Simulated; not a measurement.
# Cu2O4Cs4, r2SCAN: a self-consistent calculation at fixed positions

Program: an electronic-structure code (development build), plane waves with its own PAW datasets. The cell matches entry 1536867 of the Crystallography Open Database, at 1.037 times its volume per atom.

## Input

Lengths are in Å, energies in eV and positions fractional. Keys for the starting density, mixing and convergence are left out.

```yaml
crystal:
  lattice:
    - [0.0, 0.0, 14.73554915]
    - [-4.02522694, 4.02522694, 0.0]
    - [2.01261347, 2.01261347, -7.36777458]
  atoms:
    - { symbol: Cu, position: [0.0, 0.0, 0.0], spin: 1.0 }
    - { symbol: Cu, position: [0.5, 0.5, 0.0], spin: 1.0 }
    - { symbol: O, position: [0.25, 0.75, 0.5] }
    - { symbol: O, position: [0.75, 0.25, 0.5] }
    - { symbol: O, position: [0.25, 0.25, 0.5] }
    - { symbol: O, position: [0.75, 0.75, 0.5] }
    - { symbol: Cs, position: [0.0, 0.25, 0.5] }
    - { symbol: Cs, position: [0.5, 0.75, 0.5] }
    - { symbol: Cs, position: [0.0, 0.75, 0.5] }
    - { symbol: Cs, position: [0.5, 0.25, 0.5] }
kpoints:
  mp_grid: { grid: [4, 3, 6], shift: [0.0, 0.0, 0.5] }
magnetization:
  spin_polarized: true
scf:
  occupations: { method: gaussian, width: 0.1336 }
hamiltonian:
  pseudopotentials: { kind: paw }
  xc: r2scan
basis:
  ecutwfc: 500
```

## Result

- Free energy: -38261.8141 eV per cell, -3826.1814 eV per atom (its zero depends on the PAW datasets)
- Energy extrapolated to zero smearing: -38261.7976 eV per cell
- Valence electrons: 98
- k-points at the start of the run: 36 (the crystal's symmetry wasn't imposed)
- Spin: collinear
- Total spin moment of the cell: about 2.2 μB

Electrons near each atom are the smooth valence density's integral over a sphere (radii in Å: Cu 1.40, O 0.95, Cs 1.40). The spheres may overlap, only waves up to 11 Å⁻¹ are summed, and the values aren't ionic charges. The spin moments are the program's own, from other spheres that don't overlap.

| Atom | Electrons | Spin moment, μB |
|---|---|---|
| Cu 1 | 18.54 | -0.30 |
| Cu 2 | 18.54 | 0.47 |
| O 3 | 5.43 | 0.52 |
| O 4 | 5.43 | 0.52 |
| O 5 | 5.43 | 0.52 |
| O 6 | 5.43 | 0.52 |
| Cs 7 | 7.01 | 0.00 |
| Cs 8 | 7.01 | 0.00 |
| Cs 9 | 7.01 | 0.00 |
| Cs 10 | 7.01 | 0.00 |

Long-wave Fourier components of the smooth valence density, as its integral over the cell times exp(-iG·r), in electrons:

| h k l | d, Å | Re | Im |
|---|---|---|---|
| 2 0 -1 | 7.368 | 30.5 | 0.00 |
| 1 1 -1 | 3.883 | 31.6 | 0.00 |
| 1 -1 -1 | 3.883 | 31.6 | 0.00 |
| 1 1 0 | 3.883 | 31.6 | 0.00 |
| 1 -1 0 | 3.883 | 31.6 | 0.00 |
| 4 0 -2 | 3.684 | 68.5 | 0.00 |
| 3 1 -2 | 3.113 | 29.2 | 0.00 |
| 3 -1 -2 | 3.113 | 29.2 | 0.00 |
| 3 1 -1 | 3.113 | 29.2 | 0.00 |
| 3 -1 -1 | 3.113 | 29.2 | 0.00 |
| 0 0 1 | 2.846 | 0.80 | 0.00 |
| 0 2 0 | 2.846 | 0.83 | 0.00 |
| 2 0 -2 | 2.655 | 19.6 | 0.00 |
| 2 2 -1 | 2.655 | 19.6 | 0.00 |

This state isn't known to be the ground state.
